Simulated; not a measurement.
# AgMn3N, r2SCAN: a self-consistent calculation at fixed positions

Program: an electronic-structure code (development build), plane waves with its own PAW datasets. The cell is a known structure type with other elements put in, then strained and with its atoms displaced. It was generated, and needn't be a real material.

## Input

Lengths are in Å, energies in eV and positions fractional. Keys for the starting density, mixing and convergence are left out.

```yaml
crystal:
  lattice:
    - [4.068929, -0.023438, -0.044702]
    - [-0.023438, 4.115565, 0.020585]
    - [-0.044702, 0.020585, 4.107079]
  atoms:
    - { symbol: Ag, position: [0.95212, 0.995892, 0.022177] }
    - { symbol: Mn, position: [0.971565, 0.518124, 0.543636] }
    - { symbol: Mn, position: [0.48141, 0.03265, 0.489838] }
    - { symbol: Mn, position: [0.501173, 0.488161, 0.965458] }
    - { symbol: "N", position: [0.517741, 0.512166, 0.476916] }
kpoints:
  mp_grid: { grid: [5, 5, 5], shift: [0.5, 0.5, 0.5] }
magnetization:
  spin_polarized: false
scf:
  occupations: { method: fermi_dirac }
  lower_state_search: "off"
hamiltonian:
  pseudopotentials: { kind: paw }
  xc: r2scan
basis:
  ecutwfc: 500
```

## Result

- Free energy: -19696.6504 eV per cell, -3939.3301 eV per atom (its zero depends on the PAW datasets)
- Energy extrapolated to zero smearing: -19696.5074 eV per cell
- Valence electrons: 69
- k-points at the start of the run: 63
- Spin: not polarised

Electrons near each atom are the smooth valence density's integral over a sphere (radii in Å: Ag 1.40, Mn 1.40, N 1.02). The spheres may overlap, only waves up to 11 Å⁻¹ are summed, and the values aren't ionic charges.

| Atom | Electrons |
|---|---|
| Ag 1 | 18.14 |
| Mn 2 | 14.64 |
| Mn 3 | 14.49 |
| Mn 4 | 14.53 |
| N 5 | 4.99 |

Long-wave Fourier components of the smooth valence density, as the integral over the cell of the density times exp(-iG·r), in electrons:

| h k l | d, Å | Re | Im |
|---|---|---|---|
| 0 1 0 | 4.115 | -1.11 | -1.34 |
| 0 0 1 | 4.106 | -0.89 | 2.50 |
| 1 0 0 | 4.068 | -1.74 | 5.76 |
| 1 0 -1 | 2.922 | 5.41 | 2.77 |
| 0 1 1 | 2.921 | 5.09 | -6.55 |
| 1 -1 0 | 2.909 | 5.86 | -3.83 |
| 0 1 -1 | 2.893 | 5.45 | 7.12 |
| 1 1 0 | 2.877 | 4.66 | 4.24 |
| 1 0 1 | 2.859 | 5.23 | 2.70 |
| 1 -1 -1 | 2.400 | 31.2 | 9.07 |
| 1 1 -1 | 2.366 | 32.0 | 5.74 |
| 1 -1 1 | 2.349 | 32.7 | 5.69 |
| 1 1 1 | 2.347 | 32.7 | 2.42 |
| 0 2 0 | 2.058 | 32.9 | -3.59 |

This state isn't known to be the ground state. Spin polarisation was switched off, and a magnetic state may lie much lower.
